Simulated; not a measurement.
# Tl3Er3Pd3, PBE: a self-consistent calculation at fixed positions

Program: an electronic-structure code (development build), plane waves with its own PAW datasets. The cell is disordered. It was generated, and needn't be a real material.

## Input

Lengths are in Å, energies in eV and positions fractional. Keys for the starting density, mixing and convergence are left out.

```yaml
crystal:
  lattice:
    - [5.517266, 0.083152, -1.313409]
    - [0.344015, 5.95872, -0.348912]
    - [-0.404128, 0.125529, 6.261904]
  atoms:
    - { symbol: Tl, position: [0.855587, 0.120035, 0.622491] }
    - { symbol: Tl, position: [0.867519, 0.036564, 0.042938] }
    - { symbol: Tl, position: [0.073355, 0.800099, 0.415609] }
    - { symbol: Er, position: [0.560505, 0.572185, 0.43613] }
    - { symbol: Er, position: [0.401954, 0.073433, 0.251008] }
    - { symbol: Er, position: [0.084283, 0.535015, 0.815937] }
    - { symbol: Pd, position: [0.445297, 0.859661, 0.836183] }
    - { symbol: Pd, position: [0.002233, 0.367733, 0.337449] }
    - { symbol: Pd, position: [0.622848, 0.437952, 0.959245] }
kpoints:
  mp_grid: { grid: [4, 3, 3], shift: [0.5, 0.0, 0.0] }
magnetization:
  spin_polarized: false
scf:
  occupations: { method: fermi_dirac }
  lower_state_search: "off"
hamiltonian:
  pseudopotentials: { kind: paw }
  xc: pbe
basis:
  ecutwfc: 420
```

## Result

- Free energy: -91509.8328 eV per cell, -10167.7592 eV per atom (its zero depends on the PAW datasets)
- Energy extrapolated to zero smearing: -91508.9849 eV per cell
- Valence electrons: 159
- k-points at the start of the run: 18
- Spin: not polarised

Electrons near each atom are the smooth valence density's integral over a sphere (radii in Å: Tl 1.40, Er 1.40, Pd 1.40). The spheres may overlap, only waves up to 11 Å⁻¹ are summed, and the values aren't ionic charges.

| Atom | Electrons |
|---|---|
| Tl 1 | 11.58 |
| Tl 2 | 11.63 |
| Tl 3 | 11.64 |
| Er 4 | 20.07 |
| Er 5 | 20.12 |
| Er 6 | 20.04 |
| Pd 7 | 17.26 |
| Pd 8 | 17.45 |
| Pd 9 | 17.28 |

Long-wave Fourier components of the smooth valence density, as its integral over the cell times exp(-iG·r), in electrons:

| h k l | d, Å | Re | Im |
|---|---|---|---|
| 0 0 1 | 5.999 | -1.46 | -5.88 |
| 0 1 0 | 5.957 | -12.6 | -1.04 |
| 1 0 0 | 5.407 | -4.11 | 3.29 |
| 1 0 -1 | 4.765 | -5.67 | -2.89 |
| 0 1 -1 | 4.266 | 22.9 | 6.95 |
| 0 1 1 | 4.189 | -11.3 | -15.8 |
| 1 1 0 | 4.162 | 3.52 | -19.7 |
| 1 1 -1 | 3.877 | 5.73 | -1.20 |
| 1 -1 0 | 3.862 | -20.5 | 3.90 |
| 1 -1 -1 | 3.583 | 8.81 | 10.2 |
| 1 0 1 | 3.537 | -10.5 | 8.00 |
| 1 1 1 | 3.094 | -13.8 | 15.3 |
| 1 0 -2 | 3.023 | -18.5 | 34.7 |
| 0 0 2 | 2.999 | -5.31 | 43.3 |

This state isn't known to be the ground state.
